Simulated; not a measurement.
# Cs2H2, PBE: a self-consistent calculation at fixed positions

Program: an electronic-structure code (development build), plane waves with its own PAW datasets. The cell is strained, with displaced atoms. It was generated, and needn't be a real material.

## Input

Lengths are in Å, energies in eV and positions fractional. Keys for the starting density, mixing and convergence are left out.

```yaml
crystal:
  lattice:
    - [-6.614759, 3.32224, 3.18483]
    - [3.210564, -0.12761, 3.118809]
    - [3.145624, 3.0614, -0.06267]
  atoms:
    - { symbol: Cs, position: [0.01474, 0.025959, 0.962668] }
    - { symbol: Cs, position: [0.465116, 0.542177, 0.481847] }
    - { symbol: H, position: [0.258732, 0.783727, 0.751427] }
    - { symbol: H, position: [0.721272, 0.264674, 0.199687] }
kpoints:
  mp_grid: { grid: [3, 5, 5], shift: [0.5, 0.0, 0.0] }
magnetization:
  spin_polarized: false
scf:
  occupations: { method: fermi_dirac, width: 0.0146 }
  lower_state_search: "off"
hamiltonian:
  pseudopotentials: { kind: paw }
  xc: pbe
basis:
  ecutwfc: 420
```

## Result

- Free energy: -11373.7750 eV per cell, -2843.4438 eV per atom (its zero depends on the PAW datasets)
- Energy extrapolated to zero smearing: -11373.7750 eV per cell
- Valence electrons: 20
- k-points at the start of the run: 38
- Spin: not polarised

Electrons near each atom are the smooth valence density's integral over a sphere (radii in Å: Cs 1.40, H 0.66). The spheres may overlap, only waves up to 11 Å⁻¹ are summed, and the values aren't ionic charges.

| Atom | Electrons |
|---|---|
| Cs 1 | 6.68 |
| Cs 2 | 6.69 |
| H 3 | 0.61 |
| H 4 | 0.58 |

Long-wave Fourier components of the smooth valence density, as its integral over the cell times exp(-iG·r), in electrons:

| h k l | d, Å | Re | Im |
|---|---|---|---|
| 1 0 0 | 7.496 | -0.16 | -2.24 |
| 0 1 0 | 3.829 | 0.20 | 0.43 |
| 1 -1 -1 | 3.793 | 0.01 | -2.30 |
| 0 0 1 | 3.779 | 0.22 | 0.58 |
| 2 0 0 | 3.748 | 6.17 | 0.80 |
| 1 -1 0 | 3.748 | 6.14 | 1.88 |
| 1 0 -1 | 3.649 | 6.10 | -0.71 |
| 0 1 1 | 3.553 | 6.08 | -0.32 |
| 2 -1 -1 | 3.238 | 8.10 | 1.29 |
| 1 0 1 | 3.154 | 8.14 | 1.93 |
| 1 1 0 | 3.150 | 8.30 | -1.15 |
| 2 -1 0 | 3.018 | 0.97 | -1.95 |
| 2 0 -1 | 2.939 | 0.00 | -2.08 |
| 1 1 1 | 2.834 | 0.49 | -0.20 |

This state isn't known to be the ground state.
